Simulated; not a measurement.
# In3Nd9, RPBE: a self-consistent calculation at fixed positions

Program: an electronic-structure code (development build), plane waves with its own PAW datasets. The cell is a slab in vacuum. It was generated, and needn't be a real material.

## Input

Lengths are in Å, energies in eV and positions fractional. Keys for the starting density, mixing and convergence are left out.

```yaml
crystal:
  lattice:
    - [4.936029, 0.0, 0.0]
    - [-0.09255, 4.985482, 0.0]
    - [0.0, 0.0, 29.34612401]
  atoms:
    - { symbol: In, position: [0.000124, 0.993714, 0.29022416] }
    - { symbol: In, position: [0.019068, 0.987943, 0.45974788] }
    - { symbol: In, position: [0.022148, 0.980954, 0.62823659] }
    - { symbol: Nd, position: [0.502315, 0.49169, 0.28964643] }
    - { symbol: Nd, position: [0.520363, 0.488914, 0.46001011] }
    - { symbol: Nd, position: [0.526093, 0.467989, 0.62980344] }
    - { symbol: Nd, position: [0.016017, 0.477032, 0.37362199] }
    - { symbol: Nd, position: [0.018361, 0.462825, 0.54285398] }
    - { symbol: Nd, position: [0.043657, 0.461781, 0.71014051] }
    - { symbol: Nd, position: [0.517122, 0.982107, 0.37468814] }
    - { symbol: Nd, position: [0.517565, 0.980036, 0.54260977] }
    - { symbol: Nd, position: [0.528765, 0.977244, 0.71035357] }
kpoints:
  mp_grid: { grid: [4, 4, 1], shift: [0.5, 0.0, 0.0] }
magnetization:
  spin_polarized: false
scf:
  occupations: { method: fermi_dirac, width: 0.0293 }
  lower_state_search: "off"
hamiltonian:
  pseudopotentials: { kind: paw }
  xc: rpbe
efield:
  axis: 3
  dipole_correction: true
basis:
  ecutwfc: 420
```

## Result

- Free energy: -82873.0583 eV per cell, -6906.0882 eV per atom (its zero depends on the PAW datasets)
- Energy extrapolated to zero smearing: -82872.8831 eV per cell
- Valence electrons: 165
- k-points at the start of the run: 8
- Spin: not polarised

Electrons near each atom are the smooth valence density's integral over a sphere (radii in Å: In 1.40, Nd 1.40). The spheres may overlap, only waves up to 11 Å⁻¹ are summed, and the values aren't ionic charges.

| Atom | Electrons |
|---|---|
| In 1 | 11.42 |
| In 2 | 11.48 |
| In 3 | 11.48 |
| Nd 4 | 11.50 |
| Nd 5 | 11.58 |
| Nd 6 | 11.60 |
| Nd 7 | 11.58 |
| Nd 8 | 11.59 |
| Nd 9 | 11.58 |
| Nd 10 | 11.58 |
| Nd 11 | 11.58 |
| Nd 12 | 11.57 |

Long-wave Fourier components of the smooth valence density, as its integral over the cell times exp(-iG·r), in electrons:

| h k l | d, Å | Re | Im |
|---|---|---|---|
| 0 0 1 | 29.346 | -104 | 1.31 |
| 0 0 2 | 14.673 | -2.08 | -0.69 |
| 0 0 3 | 9.782 | 36.2 | -0.71 |
| 0 0 4 | 7.337 | 2.02 | 1.12 |
| 0 0 5 | 5.869 | -25.4 | -0.77 |
| 0 1 0 | 4.986 | 1.32 | -3.26 |
| 1 0 0 | 4.935 | 0.63 | -0.48 |
| 0 1 1 | 4.915 | 0.60 | 1.96 |
| 0 1 -1 | 4.915 | -2.40 | 2.07 |
| 0 0 6 | 4.891 | 1.72 | 0.34 |
| 1 0 1 | 4.867 | 0.45 | -0.62 |
| 1 0 -1 | 4.867 | -1.39 | 0.62 |
| 0 1 2 | 4.720 | -1.27 | -0.03 |
| 0 1 -2 | 4.720 | 1.64 | 0.38 |

This state isn't known to be the ground state.
